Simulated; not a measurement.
# Be4Pt6, r2SCAN: a self-consistent calculation at fixed positions

Program: an electronic-structure code (development build), plane waves with its own PAW datasets. The cell is a known structure type with other elements put in, at an estimated volume. It was generated, and needn't be a real material.

## Input

Lengths are in Å, energies in eV and positions fractional. Keys for the starting density, mixing and convergence are left out.

```yaml
crystal:
  lattice:
    - [1.010445, 4.436986, 4.152302]
    - [1.010445, -4.436986, 4.152302]
    - [4.644097, 0.0, -4.152302]
  atoms:
    - { symbol: Be, position: [0.4302, 0.0404, 0.1253] }
    - { symbol: Be, position: [0.9596, 0.5698, 0.3747] }
    - { symbol: Be, position: [0.5698, 0.9596, 0.8747] }
    - { symbol: Be, position: [0.0404, 0.4302, 0.6253] }
    - { symbol: Pt, position: [0.5, 0.5, 0.5] }
    - { symbol: Pt, position: [0.5, 0.5, 0.0] }
    - { symbol: Pt, position: [0.7404, 0.9568, 0.5034] }
    - { symbol: Pt, position: [0.0432, 0.2596, 0.9966] }
    - { symbol: Pt, position: [0.2596, 0.0432, 0.4966] }
    - { symbol: Pt, position: [0.9568, 0.7404, 0.0034] }
kpoints:
  mp_grid: { grid: [3, 3, 4], shift: [0.0, 0.0, 0.0] }
magnetization:
  spin_polarized: false
scf:
  occupations: { method: fermi_dirac }
  lower_state_search: "off"
hamiltonian:
  pseudopotentials: { kind: paw }
  xc: r2scan
basis:
  ecutwfc: 500
```

## Result

- Free energy: -75583.5831 eV per cell, -7558.3583 eV per atom (its zero depends on the PAW datasets)
- Energy extrapolated to zero smearing: -75583.4465 eV per cell
- Valence electrons: 116
- k-points at the start of the run: 14
- Spin: not polarised

Electrons near each atom are the smooth valence density's integral over a sphere (radii in Å: Be 1.31, Pt 1.40). The spheres may overlap, only waves up to 11 Å⁻¹ are summed, and the values aren't ionic charges.

| Atom | Electrons |
|---|---|
| Be 1 | 1.39 |
| Be 2 | 1.39 |
| Be 3 | 1.39 |
| Be 4 | 1.39 |
| Pt 5 | 16.53 |
| Pt 6 | 16.53 |
| Pt 7 | 16.59 |
| Pt 8 | 16.59 |
| Pt 9 | 16.59 |
| Pt 10 | 16.59 |

Long-wave Fourier components of the smooth valence density, as its integral over the cell times exp(-iG·r), in electrons:

| h k l | d, Å | Re | Im |
|---|---|---|---|
| 0 1 0 | 5.745 | -2.85 | 0.00 |
| 1 0 0 | 5.745 | -2.85 | 0.00 |
| 0 1 -1 | 4.959 | -27.9 | 0.00 |
| 1 0 -1 | 4.959 | 27.9 | 0.00 |
| 1 -1 0 | 4.437 | 36.9 | 0.00 |
| 1 1 0 | 3.769 | 5.87 | 0.00 |
| 1 -1 1 | 3.452 | -2.06 | 0.00 |
| 1 -1 -1 | 3.452 | 2.06 | 0.00 |
| 0 1 1 | 3.406 | -22.5 | 0.00 |
| 1 0 1 | 3.406 | 22.5 | 0.00 |
| 0 2 -1 | 3.032 | -39.3 | 0.00 |
| 2 0 -1 | 3.032 | 39.3 | 0.00 |
| 1 1 -2 | 2.990 | 5.79 | 0.00 |
| 0 1 -2 | 2.920 | -2.83 | 0.00 |

This state isn't known to be the ground state.
